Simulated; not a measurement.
# Be8B2, a composed functional: a self-consistent calculation at fixed positions

Program: an electronic-structure code (development build), plane waves with its own PAW datasets. The cell is strained, with displaced atoms. It was generated, and needn't be a real material.

## Input

Lengths are in Å, energies in eV and positions fractional. Keys for the starting density, mixing and convergence are left out.

```yaml
crystal:
  lattice:
    - [3.268463, -0.043761, -0.007801]
    - [-0.043761, 3.321748, -0.033245]
    - [-0.016325, -0.069569, 6.908212]
  atoms:
    - { symbol: Be, position: [0.977487, 0.046575, 0.9868] }
    - { symbol: Be, position: [0.485699, 0.472032, 0.025198] }
    - { symbol: Be, position: [0.01153, 0.510389, 0.508711] }
    - { symbol: Be, position: [0.581883, 0.986682, 0.497033] }
    - { symbol: B, position: [0.029139, 0.482237, 0.159595] }
    - { symbol: B, position: [0.505109, 0.083971, 0.843349] }
    - { symbol: Be, position: [0.953427, 0.974161, 0.314605] }
    - { symbol: Be, position: [0.540314, 0.604964, 0.289333] }
    - { symbol: Be, position: [0.47862, 0.467855, 0.689992] }
    - { symbol: Be, position: [0.043826, 0.027388, 0.681521] }
kpoints:
  mp_grid: { grid: [6, 5, 3], shift: [0.0, 0.0, 0.5] }
magnetization:
  spin_polarized: false
scf:
  occupations: { method: gaussian, width: 0.019 }
  lower_state_search: "off"
hamiltonian:
  pseudopotentials: { kind: paw }
  xc: { exchange: r2scan, correlation: pbe }
basis:
  ecutwfc: 500
```

## Result

- Free energy: -1057.2324 eV per cell, -105.7232 eV per atom (its zero depends on the PAW datasets)
- Energy extrapolated to zero smearing: -1057.2321 eV per cell
- Valence electrons: 22
- k-points at the start of the run: 46
- Spin: not polarised

Electrons near each atom are the smooth valence density's integral over a sphere (radii in Å: Be 1.31, B 1.15). The spheres may overlap, only waves up to 11 Å⁻¹ are summed, and the values aren't ionic charges.

| Atom | Electrons |
|---|---|
| Be 1 | 2.68 |
| Be 2 | 2.92 |
| Be 3 | 2.65 |
| Be 4 | 2.79 |
| B 5 | 3.30 |
| B 6 | 3.29 |
| Be 7 | 2.82 |
| Be 8 | 2.93 |
| Be 9 | 2.80 |
| Be 10 | 2.81 |

Long-wave Fourier components of the smooth valence density, as its integral over the cell times exp(-iG·r), in electrons:

| h k l | d, Å | Re | Im |
|---|---|---|---|
| 0 0 1 | 6.907 | 0.54 | -0.17 |
| 0 0 2 | 3.454 | -0.62 | -0.37 |
| 0 1 0 | 3.320 | -0.09 | -1.02 |
| 1 0 0 | 3.268 | 0.03 | 0.27 |
| 0 1 -1 | 3.016 | -1.65 | -3.38 |
| 0 1 1 | 2.969 | 0.95 | 1.23 |
| 1 0 -1 | 2.960 | -0.62 | 1.73 |
| 1 0 1 | 2.948 | 0.10 | -2.57 |
| 0 1 -2 | 2.418 | 0.07 | -2.10 |
| 1 0 -2 | 2.380 | 0.67 | 1.83 |
| 0 1 2 | 2.370 | 0.20 | 1.99 |
| 1 0 2 | 2.368 | -0.43 | -1.41 |
| 1 -1 0 | 2.361 | -0.51 | 0.25 |
| 0 0 3 | 2.302 | -0.96 | 0.13 |

This state isn't known to be the ground state.
